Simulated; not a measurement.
# Mn2O4, PBE +U: a self-consistent calculation at fixed positions

Program: an electronic-structure code (development build), plane waves with its own PAW datasets. The cell is a known structure type with other elements put in, at an estimated volume. It was generated, and needn't be a real material.

## Input

Lengths are in Å, energies in eV and positions fractional. Keys for the starting density, mixing and convergence are left out.

```yaml
crystal:
  lattice:
    - [4.38178702, 0.0, 0.0]
    - [0.0, 4.38178702, 0.0]
    - [0.0, 0.0, 2.88037505]
  atoms:
    - { symbol: Mn, position: [0.0, 0.0, 0.0], spin: 3.0 }
    - { symbol: Mn, position: [0.5, 0.5, 0.5], spin: -3.0 }
    - { symbol: O, position: [0.304, 0.304, 0.0] }
    - { symbol: O, position: [0.696, 0.696, 0.0] }
    - { symbol: O, position: [0.804, 0.196, 0.5] }
    - { symbol: O, position: [0.196, 0.804, 0.5] }
kpoints:
  mp_grid: { grid: [4, 4, 6], shift: [0.5, 0.5, 0.5] }
magnetization:
  spin_polarized: true
scf:
  occupations: { method: gaussian, width: 0.0426 }
hamiltonian:
  pseudopotentials: { kind: paw }
  xc: pbe
  hubbard:
    projectors: all-electron-ortho-atomic
    sites: [{ species: Mn, l: d, u_eff: 5.13 }]
basis:
  ecutwfc: 420
```

## Result

- Free energy: -10060.6285 eV per cell, -1676.7714 eV per atom (its zero depends on the PAW datasets)
- Energy extrapolated to zero smearing: -10060.6285 eV per cell
- Valence electrons: 54
- k-points at the start of the run: 18
- Spin: collinear
- Total spin moment of the cell: about 0.0 μB

Electrons near each atom are the smooth valence density's integral over a sphere (radii in Å: Mn 1.40, O 0.95). The spheres may overlap, only waves up to 11 Å⁻¹ are summed, and the values aren't ionic charges. The spin moments are the program's own, from other spheres that don't overlap.

| Atom | Electrons | Spin moment, μB |
|---|---|---|
| Mn 1 | 15.89 | 2.65 |
| Mn 2 | 15.89 | -2.65 |
| O 3 | 5.77 | 0.01 |
| O 4 | 5.77 | 0.01 |
| O 5 | 5.77 | -0.01 |
| O 6 | 5.77 | -0.01 |

Long-wave Fourier components of the smooth valence density, as its integral over the cell times exp(-iG·r), in electrons:

| h k l | d, Å | Re | Im |
|---|---|---|---|
| 1 1 0 | 3.098 | 22.5 | 0.00 |
| 1 -1 0 | 3.098 | 22.5 | 0.00 |
| 0 1 1 | 2.407 | 12.5 | 0.00 |
| 0 1 -1 | 2.407 | 12.5 | 0.00 |
| 1 0 1 | 2.407 | 12.5 | 0.00 |
| 1 0 -1 | 2.407 | 12.5 | 0.00 |
| 0 2 0 | 2.191 | 5.70 | 0.00 |
| 2 0 0 | 2.191 | 5.70 | 0.00 |
| 1 1 1 | 2.110 | -11.6 | 0.00 |
| 1 1 -1 | 2.110 | -11.6 | 0.00 |
| 1 -1 1 | 2.110 | 11.6 | 0.00 |
| 1 -1 -1 | 2.110 | 11.6 | 0.00 |
| 1 2 0 | 1.960 | 7.01 | 0.00 |
| 1 -2 0 | 1.960 | -7.01 | 0.00 |

This state isn't known to be the ground state.
